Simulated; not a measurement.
# Al6Zr2H, PBE: a self-consistent calculation at fixed positions

Program: an electronic-structure code (development build), plane waves with its own PAW datasets. The cell is a crystal's, with a point defect. It was generated, and needn't be a real material.

## Input

Lengths are in Å, energies in eV and positions fractional. Keys for the starting density, mixing and convergence are left out.

```yaml
crystal:
  lattice:
    - [-0.000636, 3.958062, 0.000316]
    - [3.957743, -0.000636, 0.000342]
    - [1.977815, 1.97803, -8.552537]
  atoms:
    - { symbol: Al, position: [0.504963, 0.009459, 0.000807] }
    - { symbol: Al, position: [0.006876, 0.524908, 0.005326] }
    - { symbol: Al, position: [0.770964, 0.259112, 0.502489] }
    - { symbol: Al, position: [0.254311, 0.735201, 0.50518] }
    - { symbol: Al, position: [0.350333, 0.365428, 0.243276] }
    - { symbol: Al, position: [0.642004, 0.610894, 0.747948] }
    - { symbol: Zr, position: [0.115854, 0.128423, 0.752773] }
    - { symbol: Zr, position: [0.887438, 0.879666, 0.247358] }
    - { symbol: H, position: [0.279124, 0.241907, 0.466404] }
kpoints:
  mp_grid: { grid: [5, 5, 2], shift: [0.0, 0.0, 0.0] }
magnetization:
  spin_polarized: false
scf:
  occupations: { method: fermi_dirac }
  lower_state_search: "off"
hamiltonian:
  pseudopotentials: { kind: paw }
  xc: pbe
basis:
  ecutwfc: 420
```

## Result

- Free energy: -11610.9980 eV per cell, -1290.1109 eV per atom (its zero depends on the PAW datasets)
- Energy extrapolated to zero smearing: -11610.9570 eV per cell
- Valence electrons: 43
- k-points at the start of the run: 26
- Spin: not polarised

Electrons near each atom are the smooth valence density's integral over a sphere (radii in Å: Al 1.40, Zr 1.40, H 0.66). The spheres may overlap, only waves up to 11 Å⁻¹ are summed, and the values aren't ionic charges.

| Atom | Electrons |
|---|---|
| Al 1 | 2.28 |
| Al 2 | 2.29 |
| Al 3 | 2.34 |
| Al 4 | 2.33 |
| Al 5 | 2.39 |
| Al 6 | 2.30 |
| Zr 7 | 10.29 |
| Zr 8 | 10.29 |
| H 9 | 0.68 |

Long-wave Fourier components of the smooth valence density, as its integral over the cell times exp(-iG·r), in electrons:

| h k l | d, Å | Re | Im |
|---|---|---|---|
| 0 0 1 | 8.553 | -0.49 | -0.19 |
| 0 0 2 | 4.276 | -13.1 | -0.02 |
| 1 0 0 | 3.856 | 10.2 | -0.89 |
| 1 0 1 | 3.856 | 8.27 | 0.47 |
| 0 1 0 | 3.856 | 9.12 | -1.02 |
| 0 1 1 | 3.856 | 9.37 | 0.39 |
| 1 0 -1 | 3.252 | -7.06 | 0.70 |
| 0 1 -1 | 3.252 | -7.77 | 1.00 |
| 1 0 2 | 3.251 | -8.48 | -0.53 |
| 0 1 2 | 3.251 | -7.68 | -0.08 |
| 0 0 3 | 2.851 | -1.11 | -0.42 |
| 1 -1 0 | 2.799 | 10.7 | 0.00 |
| 1 1 1 | 2.798 | 10.7 | -0.03 |
| 1 -1 1 | 2.660 | -1.02 | -0.14 |

This state isn't known to be the ground state.
